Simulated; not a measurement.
# I2Mn2Ca2, PBE: a self-consistent calculation at fixed positions

Program: an electronic-structure code (development build), plane waves with its own PAW datasets. The cell is a known structure type with other elements put in, then strained and with its atoms displaced. It was generated, and needn't be a real material.

## Input

Lengths are in Å, energies in eV and positions fractional. Keys for the starting density, mixing and convergence are left out.

```yaml
crystal:
  lattice:
    - [4.907201, 0.014752, 0.000559]
    - [0.014752, 4.925106, 0.009222]
    - [0.000955, 0.015754, 8.288827]
  atoms:
    - { symbol: I, position: [0.243799, 0.256407, 0.734343] }
    - { symbol: I, position: [0.771815, 0.74029, 0.284909] }
    - { symbol: Mn, position: [0.74905, 0.198991, 0.520257] }
    - { symbol: Mn, position: [0.224206, 0.735112, 0.515065] }
    - { symbol: Ca, position: [0.274597, 0.283017, 0.18413] }
    - { symbol: Ca, position: [0.804762, 0.690203, 0.831553] }
kpoints:
  mp_grid: { grid: [4, 4, 2], shift: [0.0, 0.0, 0.0] }
magnetization:
  spin_polarized: false
scf:
  occupations: { method: fermi_dirac }
  lower_state_search: "off"
hamiltonian:
  pseudopotentials: { kind: paw }
  xc: pbe
basis:
  ecutwfc: 420
```

## Result

- Free energy: -26452.0352 eV per cell, -4408.6725 eV per atom (its zero depends on the PAW datasets)
- Energy extrapolated to zero smearing: -26451.7356 eV per cell
- Valence electrons: 84
- k-points at the start of the run: 20
- Spin: not polarised

Electrons near each atom are the smooth valence density's integral over a sphere (radii in Å: I 1.40, Mn 1.40, Ca 1.40). The spheres may overlap, only waves up to 11 Å⁻¹ are summed, and the values aren't ionic charges.

| Atom | Electrons |
|---|---|
| I 1 | 15.02 |
| I 2 | 15.00 |
| Mn 3 | 13.90 |
| Mn 4 | 13.93 |
| Ca 5 | 8.29 |
| Ca 6 | 8.32 |

Long-wave Fourier components of the smooth valence density, as its integral over the cell times exp(-iG·r), in electrons:

| h k l | d, Å | Re | Im |
|---|---|---|---|
| 0 0 1 | 8.289 | -25.3 | 3.07 |
| 0 1 0 | 4.925 | -2.88 | 0.26 |
| 1 0 0 | 4.907 | 5.83 | -0.27 |
| 0 1 1 | 4.241 | 9.05 | -1.98 |
| 0 1 -1 | 4.227 | -17.7 | -1.42 |
| 1 0 1 | 4.223 | 10.8 | 0.91 |
| 1 0 -1 | 4.222 | -14.0 | -3.22 |
| 0 0 2 | 4.144 | -8.33 | -1.66 |
| 1 1 0 | 3.487 | -13.0 | 9.42 |
| 1 -1 0 | 3.466 | 11.2 | -2.37 |
| 1 1 1 | 3.217 | -20.1 | -3.67 |
| 1 1 -1 | 3.211 | -24.4 | -7.57 |
| 1 -1 -1 | 3.200 | 21.6 | -0.47 |
| 1 -1 1 | 3.195 | 22.4 | -7.42 |

This state isn't known to be the ground state.
